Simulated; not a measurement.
# S4Gd2K2, r2SCAN +U: a self-consistent calculation at fixed positions

Program: an electronic-structure code (development build), plane waves with its own PAW datasets. The cell matches entry 2105801 of the Crystallography Open Database, at 1.043 times its volume per atom.

## Input

Lengths are in Å, energies in eV and positions fractional. Keys for the starting density, mixing and convergence are left out.

```yaml
crystal:
  lattice:
    - [2.06442443, 1.19189518, 7.40315833]
    - [-2.06442443, 1.19189518, 7.40315833]
    - [0.0, -4.7675807, 14.80631666]
  atoms:
    - { symbol: S, position: [0.23501, 0.23501, 0.117505] }
    - { symbol: S, position: [0.23501, 0.23501, 0.617505] }
    - { symbol: S, position: [0.76499, 0.76499, 0.382495] }
    - { symbol: S, position: [0.76499, 0.76499, 0.882495] }
    - { symbol: Gd, position: [0.5, 0.5, 0.25], spin: 7.0 }
    - { symbol: Gd, position: [0.5, 0.5, 0.75], spin: -7.0 }
    - { symbol: K, position: [0.0, 0.0, 0.0] }
    - { symbol: K, position: [0.0, 0.0, 0.5] }
kpoints:
  mp_grid: { grid: [5, 5, 3], shift: [0.5, 0.5, 0.5] }
magnetization:
  spin_polarized: true
scf:
  occupations: { method: fermi_dirac }
hamiltonian:
  pseudopotentials: { kind: paw }
  xc: r2scan
  hubbard:
    projectors: all-electron-ortho-atomic
    sites: [{ species: Gd, l: f, u_eff: 5.63 }]
basis:
  ecutwfc: 500
```

## Result

- Free energy: -25417.5057 eV per cell, -3177.1882 eV per atom (its zero depends on the PAW datasets)
- Energy extrapolated to zero smearing: -25417.5057 eV per cell
- Valence electrons: 78
- k-points at the start of the run: 24
- Spin: collinear
- Total spin moment of the cell: about 0.0 μB

Electrons near each atom are the smooth valence density's integral over a sphere (radii in Å: S 1.32, Gd 1.40, K 1.40). The spheres may overlap, only waves up to 11 Å⁻¹ are summed, and the values aren't ionic charges. The spin moments are the program's own, from other spheres that don't overlap.

| Atom | Electrons | Spin moment, μB |
|---|---|---|
| S 1 | 5.39 | -0.02 |
| S 2 | 5.39 | 0.02 |
| S 3 | 5.39 | -0.02 |
| S 4 | 5.39 | 0.02 |
| Gd 5 | 15.55 | 7.02 |
| Gd 6 | 15.55 | -7.02 |
| K 7 | 7.84 | 0.00 |
| K 8 | 7.84 | 0.00 |

Long-wave Fourier components of the smooth valence density, as its integral over the cell times exp(-iG·r), in electrons:

| h k l | d, Å | Re | Im |
|---|---|---|---|
| 1 1 2 | 7.403 | -22.1 | 0.00 |
| 2 2 4 | 3.702 | 23.7 | 0.00 |
| 0 1 0 | 3.530 | -10.5 | 0.00 |
| 1 0 0 | 3.530 | -10.5 | 0.00 |
| 0 0 2 | 3.530 | -10.5 | 0.00 |
| 1 0 2 | 3.404 | 21.1 | 0.00 |
| 0 1 2 | 3.404 | 21.1 | 0.00 |
| 1 1 0 | 3.404 | 21.1 | 0.00 |
| 1 2 2 | 3.006 | 41.0 | 0.00 |
| 2 1 2 | 3.006 | 41.0 | 0.00 |
| 1 1 4 | 3.006 | 41.0 | 0.00 |
| 2 1 4 | 2.785 | -5.73 | 0.00 |
| 1 2 4 | 2.785 | -5.73 | 0.00 |
| 2 2 2 | 2.785 | -5.73 | 0.00 |

This state isn't known to be the ground state.
